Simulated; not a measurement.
# CdTe, r2SCAN: a self-consistent calculation at fixed positions

Program: an electronic-structure code (development build), plane waves with its own PAW datasets. The cell is a known structure type with other elements put in, then strained and with its atoms displaced. It was generated, and needn't be a real material.

## Input

Lengths are in Å, energies in eV and positions fractional. Keys for the starting density, mixing and convergence are left out.

```yaml
crystal:
  lattice:
    - [3.941276, -0.024069, -0.043845]
    - [-0.024069, 3.918958, 0.042821]
    - [-0.043845, 0.042821, 3.905348]
  atoms:
    - { symbol: Cd, position: [0.045921, 0.981588, 0.963474] }
    - { symbol: Te, position: [0.448543, 0.52617, 0.455581] }
kpoints:
  mp_grid: { grid: [5, 5, 5], shift: [0.5, 0.5, 0.5] }
magnetization:
  spin_polarized: false
scf:
  occupations: { method: fermi_dirac }
  lower_state_search: "off"
hamiltonian:
  pseudopotentials: { kind: paw }
  xc: r2scan
basis:
  ecutwfc: 500
```

## Result

- Free energy: -15262.7965 eV per cell, -7631.3983 eV per atom (its zero depends on the PAW datasets)
- Energy extrapolated to zero smearing: -15262.7635 eV per cell
- Valence electrons: 36
- k-points at the start of the run: 63
- Spin: not polarised

Electrons near each atom are the smooth valence density's integral over a sphere (radii in Å: Cd 1.40, Te 1.40). The spheres may overlap, only waves up to 11 Å⁻¹ are summed, and the values aren't ionic charges.

| Atom | Electrons |
|---|---|
| Cd 1 | 18.48 |
| Te 2 | 14.03 |

Long-wave Fourier components of the smooth valence density, as its integral over the cell times exp(-iG·r), in electrons:

| h k l | d, Å | Re | Im |
|---|---|---|---|
| 1 0 0 | 3.940 | 4.02 | -8.12 |
| 0 1 0 | 3.918 | 4.11 | 3.69 |
| 0 0 1 | 3.904 | 4.09 | 0.37 |
| 1 0 -1 | 2.804 | 19.9 | -5.97 |
| 0 1 1 | 2.796 | 20.7 | 5.33 |
| 1 -1 0 | 2.795 | 19.5 | -0.94 |
| 1 1 0 | 2.762 | 21.0 | -0.82 |
| 1 0 1 | 2.743 | 19.7 | 4.11 |
| 0 1 -1 | 2.736 | 20.3 | -5.10 |
| 1 -1 -1 | 2.307 | 1.82 | -7.92 |
| 1 1 -1 | 2.255 | 2.91 | -3.32 |
| 1 1 1 | 2.255 | 4.35 | -2.35 |
| 1 -1 1 | 2.240 | 5.44 | -6.61 |
| 2 0 0 | 1.970 | 12.3 | -1.49 |

This state isn't known to be the ground state.
